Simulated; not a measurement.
# O4Ag4Rb4, r2SCAN: a self-consistent calculation at fixed positions

Program: an electronic-structure code (development build), plane waves with its own PAW datasets. The cell is disordered. It was generated, and needn't be a real material.

## Input

Lengths are in Å, energies in eV and positions fractional. Keys for the starting density, mixing and convergence are left out.

```yaml
crystal:
  lattice:
    - [6.77344, 0.245734, 0.132362]
    - [-0.196782, 6.379731, -0.369104]
    - [-1.018086, 0.893309, 7.251449]
  atoms:
    - { symbol: O, position: [0.773683, 0.420585, 0.991507] }
    - { symbol: O, position: [0.742681, 0.954348, 0.385417] }
    - { symbol: O, position: [0.420415, 0.855085, 0.958097] }
    - { symbol: O, position: [0.638895, 0.665426, 0.34469] }
    - { symbol: Ag, position: [0.973154, 0.37434, 0.587748] }
    - { symbol: Ag, position: [0.160687, 0.852905, 0.721492] }
    - { symbol: Ag, position: [0.367324, 0.877788, 0.417568] }
    - { symbol: Ag, position: [0.945549, 0.131763, 0.921561] }
    - { symbol: Rb, position: [0.489499, 0.294859, 0.202218] }
    - { symbol: Rb, position: [0.442402, 0.256073, 0.699388] }
    - { symbol: Rb, position: [0.0693, 0.671906, 0.131474] }
    - { symbol: Rb, position: [0.704778, 0.747675, 0.728949] }
kpoints:
  mp_grid: { grid: [3, 3, 3], shift: [0.5, 0.5, 0.0] }
magnetization:
  spin_polarized: false
scf:
  occupations: { method: fermi_dirac }
  lower_state_search: "off"
hamiltonian:
  pseudopotentials: { kind: paw }
  xc: r2scan
basis:
  ecutwfc: 500
```

## Result

- Free energy: -45791.1313 eV per cell, -3815.9276 eV per atom (its zero depends on the PAW datasets)
- Energy extrapolated to zero smearing: -45791.0630 eV per cell
- Valence electrons: 136
- k-points at the start of the run: 14
- Spin: not polarised

Electrons near each atom are the smooth valence density's integral over a sphere (radii in Å: O 0.95, Ag 1.40, Rb 1.40). The spheres may overlap, only waves up to 11 Å⁻¹ are summed, and the values aren't ionic charges.

| Atom | Electrons |
|---|---|
| O 1 | 5.45 |
| O 2 | 5.30 |
| O 3 | 5.38 |
| O 4 | 5.32 |
| Ag 5 | 17.85 |
| Ag 6 | 17.94 |
| Ag 7 | 17.90 |
| Ag 8 | 17.91 |
| Rb 9 | 7.47 |
| Rb 10 | 7.47 |
| Rb 11 | 7.48 |
| Rb 12 | 7.52 |

Long-wave Fourier components of the smooth valence density, as the integral over the cell of the density times exp(-iG·r), in electrons:

| h k l | d, Å | Re | Im |
|---|---|---|---|
| 0 0 1 | 7.311 | -9.86 | 21.2 |
| 1 0 0 | 6.734 | 13.1 | -4.53 |
| 0 1 0 | 6.378 | 17.5 | 8.79 |
| 1 0 -1 | 5.264 | 5.47 | -16.1 |
| 0 1 1 | 4.980 | 7.32 | -5.71 |
| 1 0 1 | 4.692 | 14.5 | 34.9 |
| 1 1 0 | 4.659 | 11.7 | -32.0 |
| 0 1 -1 | 4.649 | -5.50 | -17.6 |
| 1 -1 0 | 4.603 | -24.3 | -1.71 |
| 1 -1 -1 | 4.143 | 12.2 | -2.00 |
| 1 1 -1 | 3.982 | 10.0 | -0.26 |
| 1 1 1 | 3.879 | 30.3 | 20.6 |
| 1 -1 1 | 3.687 | 15.0 | -0.06 |
| 0 0 2 | 3.655 | 2.66 | 6.36 |

This state isn't known to be the ground state.
